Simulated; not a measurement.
# Ir4Y2Si4, r2SCAN: a self-consistent calculation at fixed positions

Program: an electronic-structure code (development build), plane waves with its own PAW datasets. The cell is strained, with displaced atoms. It was generated, and needn't be a real material.

## Input

Lengths are in Å, energies in eV and positions fractional. Keys for the starting density, mixing and convergence are left out.

```yaml
crystal:
  lattice:
    - [4.210658, 0.028414, 0.032691]
    - [0.028414, 4.106038, -0.079576]
    - [0.078034, -0.189952, 9.624546]
  atoms:
    - { symbol: Ir, position: [0.762139, 0.22643, 0.998806] }
    - { symbol: Ir, position: [0.277678, 0.782369, 0.004926] }
    - { symbol: Ir, position: [0.259068, 0.256228, 0.62588] }
    - { symbol: Ir, position: [0.747754, 0.722883, 0.378802] }
    - { symbol: "Y", position: [0.251724, 0.251061, 0.241804] }
    - { symbol: "Y", position: [0.722755, 0.756696, 0.758005] }
    - { symbol: Si, position: [0.744495, 0.275472, 0.505125] }
    - { symbol: Si, position: [0.264845, 0.743366, 0.497627] }
    - { symbol: Si, position: [0.228416, 0.265504, 0.875649] }
    - { symbol: Si, position: [0.711069, 0.739994, 0.142929] }
kpoints:
  mp_grid: { grid: [4, 5, 2], shift: [0.0, 0.5, 0.5] }
magnetization:
  spin_polarized: false
scf:
  occupations: { method: fermi_dirac }
  lower_state_search: "off"
hamiltonian:
  pseudopotentials: { kind: paw }
  xc: r2scan
basis:
  ecutwfc: 500
```

## Result

- Free energy: -58080.9665 eV per cell, -5808.0967 eV per atom (its zero depends on the PAW datasets)
- Energy extrapolated to zero smearing: -58080.9048 eV per cell
- Valence electrons: 106
- k-points at the start of the run: 20
- Spin: not polarised

Electrons near each atom are the smooth valence density's integral over a sphere (radii in Å: Ir 1.40, Y 1.40, Si 1.40). The spheres may overlap, only waves up to 11 Å⁻¹ are summed, and the values aren't ionic charges.

| Atom | Electrons |
|---|---|
| Ir 1 | 16.28 |
| Ir 2 | 16.32 |
| Ir 3 | 16.45 |
| Ir 4 | 16.56 |
| Y 5 | 8.87 |
| Y 6 | 8.85 |
| Si 7 | 4.01 |
| Si 8 | 3.95 |
| Si 9 | 4.12 |
| Si 10 | 4.12 |

Long-wave Fourier components of the smooth valence density, as its integral over the cell times exp(-iG·r), in electrons:

| h k l | d, Å | Re | Im |
|---|---|---|---|
| 0 0 1 | 9.618 | 7.84 | -0.26 |
| 0 0 2 | 4.809 | 16.5 | -0.69 |
| 1 0 0 | 4.210 | -4.01 | 0.04 |
| 0 1 0 | 4.103 | 1.28 | -0.28 |
| 1 0 1 | 3.880 | 5.58 | -1.17 |
| 1 0 -1 | 3.834 | -6.52 | 0.54 |
| 0 1 -1 | 3.829 | -0.67 | -1.76 |
| 0 1 1 | 3.722 | 13.0 | 0.87 |
| 0 0 3 | 3.206 | 29.5 | -0.92 |
| 1 0 2 | 3.193 | -20.7 | 1.54 |
| 0 1 -2 | 3.184 | 22.2 | 1.75 |
| 1 0 -2 | 3.142 | 20.3 | -0.38 |
| 0 1 2 | 3.063 | -15.4 | -1.25 |
| 1 1 0 | 2.959 | -10.6 | -5.04 |

This state isn't known to be the ground state.
